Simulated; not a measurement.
# Os2PrSi2, r2SCAN: a self-consistent calculation at fixed positions

Program: an electronic-structure code (development build), plane waves with its own PAW datasets. The cell is a known structure type with other elements put in, at an estimated volume. It was generated, and needn't be a real material.

## Input

Lengths are in Å, energies in eV and positions fractional. Keys for the starting density, mixing and convergence are left out.

```yaml
crystal:
  lattice:
    - [0.0, 4.199199, 0.0]
    - [4.199199, 0.0, 0.0]
    - [2.099599, 2.099599, -4.87907]
  atoms:
    - { symbol: Os, position: [0.75, 0.25, 0.5] }
    - { symbol: Os, position: [0.25, 0.75, 0.5] }
    - { symbol: Pr, position: [0.0, 0.0, 0.0] }
    - { symbol: Si, position: [0.375, 0.375, 0.25] }
    - { symbol: Si, position: [0.625, 0.625, 0.75] }
kpoints:
  mp_grid: { grid: [5, 5, 4], shift: [0.0, 0.0, 0.5] }
magnetization:
  spin_polarized: false
scf:
  occupations: { method: fermi_dirac, width: 0.0196 }
  lower_state_search: "off"
hamiltonian:
  pseudopotentials: { kind: paw }
  xc: r2scan
basis:
  ecutwfc: 500
```

## Result

- Free energy: -31024.6575 eV per cell, -6204.9315 eV per atom (its zero depends on the PAW datasets)
- Energy extrapolated to zero smearing: -31024.6467 eV per cell
- Valence electrons: 53
- k-points at the start of the run: 30
- Spin: not polarised

Electrons near each atom are the smooth valence density's integral over a sphere (radii in Å: Os 1.40, Pr 1.40, Si 1.40). The spheres may overlap, only waves up to 11 Å⁻¹ are summed, and the values aren't ionic charges.

| Atom | Electrons |
|---|---|
| Os 1 | 15.08 |
| Os 2 | 15.08 |
| Pr 3 | 10.40 |
| Si 4 | 4.02 |
| Si 5 | 4.02 |

Long-wave Fourier components of the smooth valence density, as its integral over the cell times exp(-iG·r), in electrons:

| h k l | d, Å | Re | Im |
|---|---|---|---|
| 0 0 1 | 4.879 | -16.6 | 0.00 |
| 0 1 0 | 3.857 | 4.88 | 0.00 |
| 1 0 0 | 3.857 | 4.88 | 0.00 |
| 0 1 1 | 3.857 | 4.88 | 0.00 |
| 1 0 1 | 3.857 | 4.88 | 0.00 |
| 1 1 1 | 2.969 | -10.5 | 0.00 |
| 1 -1 0 | 2.969 | -10.5 | 0.00 |
| 0 1 -1 | 2.571 | 5.17 | 0.00 |
| 1 0 -1 | 2.571 | 5.17 | 0.00 |
| 0 1 2 | 2.571 | 5.17 | 0.00 |
| 1 0 2 | 2.571 | 5.17 | 0.00 |
| 1 1 0 | 2.537 | 19.0 | 0.00 |
| 1 1 2 | 2.537 | 19.0 | 0.00 |
| 1 -1 1 | 2.537 | 19.0 | 0.00 |

This state isn't known to be the ground state.
